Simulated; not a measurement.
# Sn4Hf4, PBE: a self-consistent calculation at fixed positions

Program: an electronic-structure code (development build), plane waves with its own PAW datasets. The cell is a crystal's, with a point defect. It was generated, and needn't be a real material.

## Input

Lengths are in Å, energies in eV and positions fractional. Keys for the starting density, mixing and convergence are left out.

```yaml
crystal:
  lattice:
    - [5.513846, 0.025427, 0.02365]
    - [0.025427, 5.463211, -0.009839]
    - [0.02365, -0.009839, 5.519386]
  atoms:
    - { symbol: Sn, position: [0.834256, 0.83551, 0.82138] }
    - { symbol: Sn, position: [0.667489, 0.128042, 0.358696] }
    - { symbol: Sn, position: [0.337848, 0.681769, 0.133995] }
    - { symbol: Hf, position: [0.169962, 0.332014, 0.660829] }
    - { symbol: Hf, position: [0.127578, 0.143822, 0.153736] }
    - { symbol: Hf, position: [0.37412, 0.831438, 0.664268] }
    - { symbol: Hf, position: [0.673639, 0.321081, 0.826008] }
    - { symbol: Sn, position: [0.854006, 0.658263, 0.328178] }
kpoints:
  mp_grid: { grid: [3, 4, 3], shift: [0.0, 0.0, 0.0] }
magnetization:
  spin_polarized: false
scf:
  occupations: { method: fermi_dirac, width: 0.1147 }
  lower_state_search: "off"
hamiltonian:
  pseudopotentials: { kind: paw }
  xc: pbe
basis:
  ecutwfc: 420
```

## Result

- Free energy: -86980.5425 eV per cell, -10872.5678 eV per atom (its zero depends on the PAW datasets)
- Energy extrapolated to zero smearing: -86980.4084 eV per cell
- Valence electrons: 160
- k-points at the start of the run: 19
- Spin: not polarised

Electrons near each atom are the smooth valence density's integral over a sphere (radii in Å: Sn 1.40, Hf 1.40). The spheres may overlap, only waves up to 11 Å⁻¹ are summed, and the values aren't ionic charges.

| Atom | Electrons |
|---|---|
| Sn 1 | 12.59 |
| Sn 2 | 12.57 |
| Sn 3 | 12.50 |
| Hf 4 | 24.16 |
| Hf 5 | 24.11 |
| Hf 6 | 24.20 |
| Hf 7 | 24.14 |
| Sn 8 | 12.44 |

Long-wave Fourier components of the smooth valence density, as its integral over the cell times exp(-iG·r), in electrons:

| h k l | d, Å | Re | Im |
|---|---|---|---|
| 0 0 1 | 5.519 | -0.34 | 22.8 |
| 1 0 0 | 5.513 | 1.32 | -12.8 |
| 0 1 0 | 5.463 | 7.07 | -16.4 |
| 1 0 1 | 3.917 | 3.94 | -11.2 |
| 1 1 0 | 3.899 | 0.83 | -20.7 |
| 0 1 -1 | 3.890 | -2.79 | 4.09 |
| 1 0 -1 | 3.884 | 5.69 | 22.5 |
| 0 1 1 | 3.876 | 4.72 | -17.6 |
| 1 -1 0 | 3.863 | -2.79 | 9.83 |
| 1 1 1 | 3.190 | 19.2 | -1.62 |
| 1 1 -1 | 3.179 | 21.4 | -6.58 |
| 1 -1 1 | 3.178 | 10.4 | -25.0 |
| 1 -1 -1 | 3.152 | 16.4 | 7.16 |
| 0 0 2 | 2.760 | -41.5 | -18.9 |

This state isn't known to be the ground state.
